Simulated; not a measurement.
# Se2Cl4Rb2Pd, r2SCAN: a self-consistent calculation at fixed positions

Program: an electronic-structure code (development build), plane waves with its own PAW datasets. The cell is disordered. It was generated, and needn't be a real material.

## Input

Lengths are in Å, energies in eV and positions fractional. Keys for the starting density, mixing and convergence are left out.

```yaml
crystal:
  lattice:
    - [6.10707, -0.465416, 0.930755]
    - [0.643646, 6.069143, -0.014334]
    - [0.17207, 0.354696, 6.990726]
  atoms:
    - { symbol: Se, position: [0.359111, 0.621032, 0.851176] }
    - { symbol: Se, position: [0.69463, 0.625437, 0.286042] }
    - { symbol: Cl, position: [0.834625, 0.191237, 0.325741] }
    - { symbol: Cl, position: [0.504642, 0.343118, 0.56068] }
    - { symbol: Cl, position: [0.601508, 0.896036, 0.000648] }
    - { symbol: Cl, position: [0.668202, 0.967516, 0.632702] }
    - { symbol: Rb, position: [0.859539, 0.359819, 0.864739] }
    - { symbol: Rb, position: [0.160771, 0.782088, 0.437948] }
    - { symbol: Pd, position: [0.307551, 0.238104, 0.113131] }
kpoints:
  mp_grid: { grid: [3, 3, 3], shift: [0.0, 0.5, 0.5] }
magnetization:
  spin_polarized: false
scf:
  occupations: { method: gaussian, width: 0.0158 }
  lower_state_search: "off"
hamiltonian:
  pseudopotentials: { kind: paw }
  xc: r2scan
basis:
  ecutwfc: 500
```

## Result

- Free energy: -28833.3937 eV per cell, -3203.7104 eV per atom (its zero depends on the PAW datasets)
- Energy extrapolated to zero smearing: -28833.3937 eV per cell
- Valence electrons: 96
- k-points at the start of the run: 14
- Spin: not polarised

Electrons near each atom are the smooth valence density's integral over a sphere (radii in Å: Se 1.40, Cl 1.28, Rb 1.40, Pd 1.40). The spheres may overlap, only waves up to 11 Å⁻¹ are summed, and the values aren't ionic charges.

| Atom | Electrons |
|---|---|
| Se 1 | 14.71 |
| Se 2 | 14.70 |
| Cl 3 | 6.15 |
| Cl 4 | 6.12 |
| Cl 5 | 6.12 |
| Cl 6 | 6.17 |
| Rb 7 | 7.46 |
| Rb 8 | 7.46 |
| Pd 9 | 16.92 |

Long-wave Fourier components of the smooth valence density, as its integral over the cell times exp(-iG·r), in electrons:

| h k l | d, Å | Re | Im |
|---|---|---|---|
| 0 0 1 | 6.892 | 9.45 | -9.16 |
| 1 0 0 | 6.103 | -22.0 | 0.91 |
| 0 1 0 | 6.094 | -13.1 | -0.09 |
| 1 0 1 | 5.009 | -0.85 | -17.6 |
| 0 1 1 | 4.674 | -9.72 | -9.76 |
| 0 1 -1 | 4.464 | 1.34 | -6.28 |
| 1 1 0 | 4.357 | -0.23 | -2.72 |
| 1 -1 0 | 4.269 | 10.5 | 6.63 |
| 1 0 -1 | 4.228 | -13.4 | -10.1 |
| 1 1 1 | 3.970 | -22.5 | 12.9 |
| 1 -1 1 | 3.777 | -13.5 | -9.14 |
| 1 -1 -1 | 3.497 | 22.7 | 29.1 |
| 1 1 -1 | 3.451 | -2.13 | -20.2 |
| 0 0 2 | 3.446 | -5.07 | 8.22 |

This state isn't known to be the ground state.
